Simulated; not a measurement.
# Cd2Br6Pt2, PBEsol: a self-consistent calculation at fixed positions

Program: an electronic-structure code (development build), plane waves with its own PAW datasets. The cell is a known structure type with other elements put in, at an estimated volume. It was generated, and needn't be a real material.

## Input

Lengths are in Å, energies in eV and positions fractional. Keys for the starting density, mixing and convergence are left out.

```yaml
crystal:
  lattice:
    - [3.198273, 5.539569, 0.0]
    - [-3.198273, 5.539569, 0.0]
    - [0.0, 0.0, 5.497472]
  atoms:
    - { symbol: Cd, position: [0.0, 0.0, 0.0] }
    - { symbol: Cd, position: [0.0, 0.0, 0.5] }
    - { symbol: Br, position: [0.19, 0.62, 0.25] }
    - { symbol: Br, position: [0.38, 0.81, 0.75] }
    - { symbol: Br, position: [0.19, 0.19, 0.25] }
    - { symbol: Br, position: [0.81, 0.38, 0.75] }
    - { symbol: Br, position: [0.62, 0.19, 0.25] }
    - { symbol: Br, position: [0.81, 0.81, 0.75] }
    - { symbol: Pt, position: [0.6667, 0.6666, 0.25] }
    - { symbol: Pt, position: [0.3334, 0.3333, 0.75] }
kpoints:
  mp_grid: { grid: [3, 3, 4], shift: [0.0, 0.0, 0.0] }
magnetization:
  spin_polarized: false
scf:
  occupations: { method: fermi_dirac }
  lower_state_search: "off"
hamiltonian:
  pseudopotentials: { kind: paw }
  xc: pbesol
basis:
  ecutwfc: 420
```

## Result

- Free energy: -57545.9827 eV per cell, -5754.5983 eV per atom (its zero depends on the PAW datasets)
- Energy extrapolated to zero smearing: -57545.8025 eV per cell
- Valence electrons: 118
- k-points at the start of the run: 12
- Spin: not polarised

Electrons near each atom are the smooth valence density's integral over a sphere (radii in Å: Cd 1.40, Br 1.40, Pt 1.40). The spheres may overlap, only waves up to 11 Å⁻¹ are summed, and the values aren't ionic charges.

| Atom | Electrons |
|---|---|
| Cd 1 | 19.24 |
| Cd 2 | 19.24 |
| Br 3 | 6.24 |
| Br 4 | 6.24 |
| Br 5 | 6.24 |
| Br 6 | 6.24 |
| Br 7 | 6.24 |
| Br 8 | 6.24 |
| Pt 9 | 16.57 |
| Pt 10 | 16.57 |

Long-wave Fourier components of the smooth valence density, as its integral over the cell times exp(-iG·r), in electrons:

| h k l | d, Å | Re | Im |
|---|---|---|---|
| 0 1 0 | 5.540 | 19.6 | 0.00 |
| 1 0 0 | 5.540 | 19.6 | 0.00 |
| 1 1 0 | 5.540 | 19.6 | 0.00 |
| 0 1 1 | 3.902 | 13.3 | 0.01 |
| 0 1 -1 | 3.902 | -13.3 | -0.01 |
| 1 0 1 | 3.902 | 13.3 | -0.01 |
| 1 0 -1 | 3.902 | -13.3 | 0.01 |
| 1 1 1 | 3.902 | -13.3 | 0.00 |
| 1 1 -1 | 3.902 | 13.3 | 0.00 |
| 1 -1 0 | 3.198 | 45.7 | -0.01 |
| 1 2 0 | 3.198 | 45.7 | 0.01 |
| 2 1 0 | 3.198 | 45.7 | -0.01 |
| 0 2 0 | 2.770 | 8.58 | -0.01 |
| 2 0 0 | 2.770 | 8.58 | 0.01 |

This state isn't known to be the ground state.
